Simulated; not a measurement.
# GaHSiCa, PBE: a self-consistent calculation at fixed positions

Program: an electronic-structure code (development build), plane waves with its own PAW datasets. The cell is a known structure type with other elements put in, then strained and with its atoms displaced. It was generated, and needn't be a real material.

## Input

Lengths are in Å, energies in eV and positions fractional. Keys for the starting density, mixing and convergence are left out.

```yaml
crystal:
  lattice:
    - [2.04208, 3.496797, 0.003211]
    - [-1.963148, 3.451226, 0.052552]
    - [-0.057051, 0.037225, 4.573787]
  atoms:
    - { symbol: Ga, position: [0.604811, 0.702438, 0.54329] }
    - { symbol: H, position: [0.650324, 0.705599, 0.911117] }
    - { symbol: Si, position: [0.350954, 0.346659, 0.44339] }
    - { symbol: Ca, position: [0.038073, 0.004839, 0.012954] }
kpoints:
  mp_grid: { grid: [5, 5, 4], shift: [0.0, 0.5, 0.5] }
magnetization:
  spin_polarized: false
scf:
  occupations: { method: fermi_dirac }
  lower_state_search: "off"
hamiltonian:
  pseudopotentials: { kind: paw }
  xc: pbe
basis:
  ecutwfc: 420
```

## Result

- Free energy: -6252.3996 eV per cell, -1563.0999 eV per atom (its zero depends on the PAW datasets)
- Energy extrapolated to zero smearing: -6252.3959 eV per cell
- Valence electrons: 28
- k-points at the start of the run: 50
- Spin: not polarised

Electrons near each atom are the smooth valence density's integral over a sphere (radii in Å: Ga 1.40, H 0.66, Si 1.40, Ca 1.40). The spheres may overlap, only waves up to 11 Å⁻¹ are summed, and the values aren't ionic charges.

| Atom | Electrons |
|---|---|
| Ga 1 | 12.54 |
| H 2 | 0.69 |
| Si 3 | 3.63 |
| Ca 4 | 8.50 |

Long-wave Fourier components of the smooth valence density, as its integral over the cell times exp(-iG·r), in electrons:

| h k l | d, Å | Re | Im |
|---|---|---|---|
| 0 0 1 | 4.572 | -4.56 | 1.91 |
| 1 0 0 | 3.504 | -3.11 | 3.79 |
| 1 1 0 | 3.473 | 1.57 | -9.89 |
| 0 1 0 | 3.434 | 2.19 | 8.56 |
| 1 0 -1 | 2.800 | 14.0 | -2.97 |
| 1 1 1 | 2.788 | 10.6 | 3.89 |
| 0 1 1 | 2.786 | 5.14 | -7.98 |
| 1 0 1 | 2.763 | 9.72 | -7.55 |
| 1 1 -1 | 2.744 | 5.15 | 6.57 |
| 0 1 -1 | 2.708 | 10.5 | -5.89 |
| 0 0 2 | 2.286 | 11.3 | -3.97 |
| 2 1 0 | 2.025 | 9.60 | 1.87 |
| 1 -1 0 | 2.002 | 9.61 | 3.41 |
| 1 2 0 | 1.985 | 10.6 | -1.63 |

This state isn't known to be the ground state.
